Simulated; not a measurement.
# SeLa, PBE: a self-consistent calculation at fixed positions

Program: an electronic-structure code (development build), plane waves with its own PAW datasets. The cell is a known structure type with other elements put in, at an estimated volume. It was generated, and needn't be a real material.

## Input

Lengths are in Å, energies in eV and positions fractional. Keys for the starting density, mixing and convergence are left out.

```yaml
crystal:
  lattice:
    - [0.0, 2.984322, 2.984322]
    - [2.984322, 0.0, 2.984322]
    - [2.984322, 2.984322, 0.0]
  atoms:
    - { symbol: Se, position: [0.5, 0.5, 0.5] }
    - { symbol: La, position: [0.0, 0.0, 0.0] }
kpoints:
  mp_grid: { grid: [5, 5, 5], shift: [0.0, 0.0, 0.0] }
magnetization:
  spin_polarized: false
scf:
  occupations: { method: fermi_dirac, width: 0.0171 }
  lower_state_search: "off"
hamiltonian:
  pseudopotentials: { kind: paw }
  xc: pbe
basis:
  ecutwfc: 420
```

## Result

- Free energy: -11723.1061 eV per cell, -5861.5531 eV per atom (its zero depends on the PAW datasets)
- Energy extrapolated to zero smearing: -11723.1039 eV per cell
- Valence electrons: 27
- k-points at the start of the run: 10
- Spin: not polarised

Electrons near each atom are the smooth valence density's integral over a sphere (radii in Å: Se 1.40, La 1.40). The spheres may overlap, only waves up to 11 Å⁻¹ are summed, and the values aren't ionic charges.

| Atom | Electrons |
|---|---|
| Se 1 | 15.27 |
| La 2 | 8.27 |

Long-wave Fourier components of the smooth valence density, as its integral over the cell times exp(-iG·r), in electrons:

| h k l | d, Å | Re | Im |
|---|---|---|---|
| 0 0 1 | 3.446 | -6.91 | 0.00 |
| 0 1 0 | 3.446 | -6.91 | 0.00 |
| 1 0 0 | 3.446 | -6.91 | 0.00 |
| 1 1 1 | 3.446 | -6.91 | 0.00 |
| 0 1 1 | 2.984 | 14.8 | 0.00 |
| 1 0 1 | 2.984 | 14.8 | 0.00 |
| 1 1 0 | 2.984 | 14.8 | 0.00 |
| 0 1 -1 | 2.110 | 9.92 | 0.00 |
| 1 0 -1 | 2.110 | 9.92 | 0.00 |
| 1 1 2 | 2.110 | 9.92 | 0.00 |
| 1 2 1 | 2.110 | 9.92 | 0.00 |
| 1 -1 0 | 2.110 | 9.92 | 0.00 |
| 2 1 1 | 2.110 | 9.92 | 0.00 |
| 0 1 2 | 1.800 | -6.03 | 0.00 |

This state isn't known to be the ground state.
